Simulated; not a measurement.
# O8C8H4Li3Tb, PBE: a self-consistent calculation at fixed positions

Program: an electronic-structure code (development build), plane waves with its own PAW datasets. The cell is a crystal's, with a point defect. It was generated, and needn't be a real material.

## Input

Lengths are in Å, energies in eV and positions fractional. Keys for the starting density, mixing and convergence are left out.

```yaml
crystal:
  lattice:
    - [6.959312, 0.050033, -0.03949]
    - [1.044555, 4.952182, -0.111085]
    - [-3.050971, 1.512983, 7.562545]
  atoms:
    - { symbol: O, position: [0.79156, 0.783317, 0.710906] }
    - { symbol: O, position: [0.302477, 0.838547, 0.727195] }
    - { symbol: O, position: [0.710791, 0.187599, 0.283557] }
    - { symbol: O, position: [0.187735, 0.205963, 0.282099] }
    - { symbol: O, position: [0.134811, 0.28279, 0.64576] }
    - { symbol: O, position: [0.618365, 0.262879, 0.631992] }
    - { symbol: O, position: [0.383252, 0.716127, 0.351099] }
    - { symbol: O, position: [0.885611, 0.712035, 0.36083] }
    - { symbol: C, position: [0.767674, 0.028755, 0.756889] }
    - { symbol: C, position: [0.282034, 0.078153, 0.736095] }
    - { symbol: C, position: [0.744709, 0.964609, 0.242862] }
    - { symbol: C, position: [0.22051, 0.932336, 0.253157] }
    - { symbol: C, position: [0.422591, 0.096222, 0.931713] }
    - { symbol: C, position: [0.933721, 0.128208, 0.928795] }
    - { symbol: C, position: [0.06495, 0.899709, 0.049489] }
    - { symbol: C, position: [0.572405, 0.906979, 0.066207] }
    - { symbol: H, position: [0.398316, 0.314433, 0.958526] }
    - { symbol: H, position: [0.903002, 0.304451, 0.947967] }
    - { symbol: H, position: [0.087573, 0.681377, 0.054942] }
    - { symbol: H, position: [0.580691, 0.66986, 0.053338] }
    - { symbol: Li, position: [0.0278, 0.676495, 0.623] }
    - { symbol: Li, position: [0.537788, 0.694968, 0.614344] }
    - { symbol: Tb, position: [0.450601, 0.310058, 0.365485], spin: 6.0 }
    - { symbol: Li, position: [0.96521, 0.318114, 0.358732] }
kpoints:
  mp_grid: { grid: [3, 4, 3], shift: [0.5, 0.5, 0.5] }
magnetization:
  spin_polarized: true
scf:
  occupations: { method: cold, width: 0.2015 }
hamiltonian:
  pseudopotentials: { kind: paw }
  xc: pbe
total_charge: -2
basis:
  ecutwfc: 420
```

## Result

- Free energy: -17155.0141 eV per cell, -714.7923 eV per atom (its zero depends on the PAW datasets)
- Energy extrapolated to zero smearing: -17155.0155 eV per cell
- Valence electrons: 114
- k-points at the start of the run: 18
- Spin: collinear
- Total spin moment of the cell: about 6.2 μB

Electrons near each atom are the smooth valence density's integral over a sphere (radii in Å: O 0.95, C 1.06, H 0.66, Li 1.40, Tb 1.40). The spheres may overlap, only waves up to 11 Å⁻¹ are summed, and the values aren't ionic charges. The spin moments are the program's own, from other spheres that don't overlap.

| Atom | Electrons | Spin moment, μB |
|---|---|---|
| O 1 | 5.93 | -0.01 |
| O 2 | 6.10 | 0.01 |
| O 3 | 6.17 | 0.02 |
| O 4 | 5.99 | 0.01 |
| O 5 | 6.04 | 0.02 |
| O 6 | 5.89 | 0.00 |
| O 7 | 6.01 | 0.01 |
| O 8 | 5.78 | 0.03 |
| C 9 | 4.72 | -0.03 |
| C 10 | 5.96 | 0.01 |
| C 11 | 5.23 | 0.04 |
| C 12 | 4.78 | 0.02 |
| C 13 | 4.59 | 0.03 |
| C 14 | 4.64 | 0.00 |
| C 15 | 4.43 | 0.00 |
| C 16 | 4.45 | 0.01 |
| H 17 | 0.84 | 0.00 |
| H 18 | 1.13 | 0.00 |
| H 19 | 0.89 | 0.00 |
| H 20 | 0.76 | 0.00 |
| Li 21 | 3.31 | 0.00 |
| Li 22 | 3.47 | 0.00 |
| Tb 23 | 17.77 | 5.33 |
| Li 24 | 3.60 | 0.00 |

Long-wave Fourier components of the smooth valence density, as its integral over the cell times exp(-iG·r), in electrons:

| h k l | d, Å | Re | Im |
|---|---|---|---|
| 0 0 1 | 7.576 | -19.0 | -11.1 |
| 1 0 0 | 6.232 | -12.6 | -4.39 |
| 1 0 -1 | 6.174 | 11.7 | -5.84 |
| 0 1 0 | 4.866 | 15.8 | -13.0 |
| 0 1 1 | 4.473 | 5.02 | 12.3 |
| 1 1 0 | 4.447 | -2.20 | 11.9 |
| 1 0 1 | 4.079 | 5.60 | 9.13 |
| 1 1 -1 | 4.058 | -8.99 | -4.38 |
| 1 0 -2 | 4.030 | -3.62 | 11.0 |
| 0 1 -1 | 3.798 | 23.0 | 2.47 |
| 0 0 2 | 3.788 | -24.5 | 11.8 |
| 1 1 1 | 3.645 | 10.4 | -12.5 |
| 1 -1 -1 | 3.623 | -1.13 | 11.2 |
| 1 -1 0 | 3.422 | 6.92 | -8.24 |

This state isn't known to be the ground state. An open f shell has many self-consistent states, and a run often ends in a higher one.
